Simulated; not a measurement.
# SnPr2Sc, PBE: a self-consistent calculation at fixed positions

Program: an electronic-structure code (development build), plane waves with its own PAW datasets. The cell is a known structure type with other elements put in, then strained and with its atoms displaced. It was generated, and needn't be a real material.

## Input

Lengths are in Å, energies in eV and positions fractional. Keys for the starting density, mixing and convergence are left out.

```yaml
crystal:
  lattice:
    - [-0.020789, 3.741974, 3.799048]
    - [3.71175, -0.021849, 3.800108]
    - [3.605103, 3.636387, 0.084798]
  atoms:
    - { symbol: Sn, position: [0.518275, 0.478002, 0.50137] }
    - { symbol: Pr, position: [0.267133, 0.226164, 0.258003] }
    - { symbol: Pr, position: [0.739383, 0.725859, 0.769906] }
    - { symbol: Sc, position: [0.998479, 0.006762, 0.981829] }
kpoints:
  mp_grid: { grid: [4, 4, 4], shift: [0.5, 0.5, 0.0] }
magnetization:
  spin_polarized: false
scf:
  occupations: { method: fermi_dirac }
  lower_state_search: "off"
hamiltonian:
  pseudopotentials: { kind: paw }
  xc: pbe
basis:
  ecutwfc: 420
```

## Result

- Free energy: -22029.0306 eV per cell, -5507.2576 eV per atom (its zero depends on the PAW datasets)
- Energy extrapolated to zero smearing: -22028.6127 eV per cell
- Valence electrons: 51
- k-points at the start of the run: 32
- Spin: not polarised

Electrons near each atom are the smooth valence density's integral over a sphere (radii in Å: Sn 1.40, Pr 1.40, Sc 1.40). The spheres may overlap, only waves up to 11 Å⁻¹ are summed, and the values aren't ionic charges.

| Atom | Electrons |
|---|---|
| Sn 1 | 12.39 |
| Pr 2 | 10.58 |
| Pr 3 | 10.58 |
| Sc 4 | 9.63 |

Long-wave Fourier components of the smooth valence density, as its integral over the cell times exp(-iG·r), in electrons:

| h k l | d, Å | Re | Im |
|---|---|---|---|
| 0 1 0 | 4.332 | -2.34 | -1.82 |
| 1 0 0 | 4.330 | -3.83 | 1.32 |
| 1 1 1 | 4.295 | -1.56 | 0.54 |
| 0 0 1 | 4.167 | -1.80 | 0.96 |
| 1 1 0 | 3.756 | 2.66 | -1.96 |
| 1 0 1 | 3.698 | 2.52 | 1.33 |
| 0 1 1 | 3.666 | 2.53 | 0.87 |
| 2 1 1 | 2.666 | 22.0 | -0.01 |
| 1 2 1 | 2.655 | 21.8 | 3.08 |
| 1 -1 0 | 2.650 | 21.6 | -3.08 |
| 0 1 -1 | 2.605 | 21.1 | 2.27 |
| 1 0 -1 | 2.593 | 21.2 | -0.73 |
| 1 1 2 | 2.559 | 20.9 | 0.71 |
| 2 2 1 | 2.279 | -2.21 | -0.16 |

This state isn't known to be the ground state.
